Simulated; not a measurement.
# Cr2, r2SCAN: a self-consistent calculation at fixed positions

Program: an electronic-structure code (development build), plane waves with its own PAW datasets. The cell is a known structure type with other elements put in, at an estimated volume. It was generated, and needn't be a real material.

## Input

Lengths are in Å, energies in eV and positions fractional. Keys for the starting density, mixing and convergence are left out.

```yaml
crystal:
  lattice:
    - [0.0, 0.0, 2.987316]
    - [2.987316, 0.0, 0.0]
    - [0.0, 2.987316, 0.0]
  atoms:
    - { symbol: Cr, position: [0.0, 0.0, 0.0], spin: 3.0 }
    - { symbol: Cr, position: [0.5, 0.5, 0.5], spin: 3.0 }
kpoints:
  mp_grid: { grid: [6, 6, 6], shift: [0.0, 0.0, 0.0] }
magnetization:
  spin_polarized: true
scf:
  occupations: { method: fermi_dirac, width: 0.1025 }
hamiltonian:
  pseudopotentials: { kind: paw }
  xc: r2scan
basis:
  ecutwfc: 500
```

## Result

- Free energy: -6765.3995 eV per cell, -3382.6997 eV per atom (its zero depends on the PAW datasets)
- Energy extrapolated to zero smearing: -6765.3921 eV per cell
- Valence electrons: 28
- k-points at the start of the run: 112 (the crystal's symmetry wasn't imposed)
- Spin: collinear
- Total spin moment of the cell: about 0.0 μB

Electrons near each atom are the smooth valence density's integral over a sphere (radii in Å: Cr 1.40). The spheres may overlap, only waves up to 11 Å⁻¹ are summed, and the values aren't ionic charges. The spin moments are the program's own, from other spheres that don't overlap.

| Atom | Electrons | Spin moment, μB |
|---|---|---|
| Cr 1 | 13.55 | -2.56 |
| Cr 2 | 13.55 | 2.56 |

Long-wave Fourier components of the smooth valence density, as its integral over the cell times exp(-iG·r), in electrons:

| h k l | d, Å | Re | Im |
|---|---|---|---|
| 0 1 1 | 2.112 | 13.9 | 0.00 |
| 0 1 -1 | 2.112 | 13.9 | 0.00 |
| 1 0 1 | 2.112 | 13.9 | 0.00 |
| 1 0 -1 | 2.112 | 13.9 | 0.00 |
| 1 1 0 | 2.112 | 13.9 | 0.00 |
| 1 -1 0 | 2.112 | 13.9 | 0.00 |
| 0 0 2 | 1.494 | 8.86 | 0.00 |
| 0 2 0 | 1.494 | 8.86 | 0.00 |
| 2 0 0 | 1.494 | 8.86 | 0.00 |
| 1 1 2 | 1.220 | 5.94 | 0.00 |
| 1 1 -2 | 1.220 | 5.94 | 0.00 |
| 1 2 1 | 1.220 | 5.94 | 0.00 |
| 1 2 -1 | 1.220 | 5.94 | 0.00 |
| 1 -2 1 | 1.220 | 5.94 | 0.00 |

This state isn't known to be the ground state.
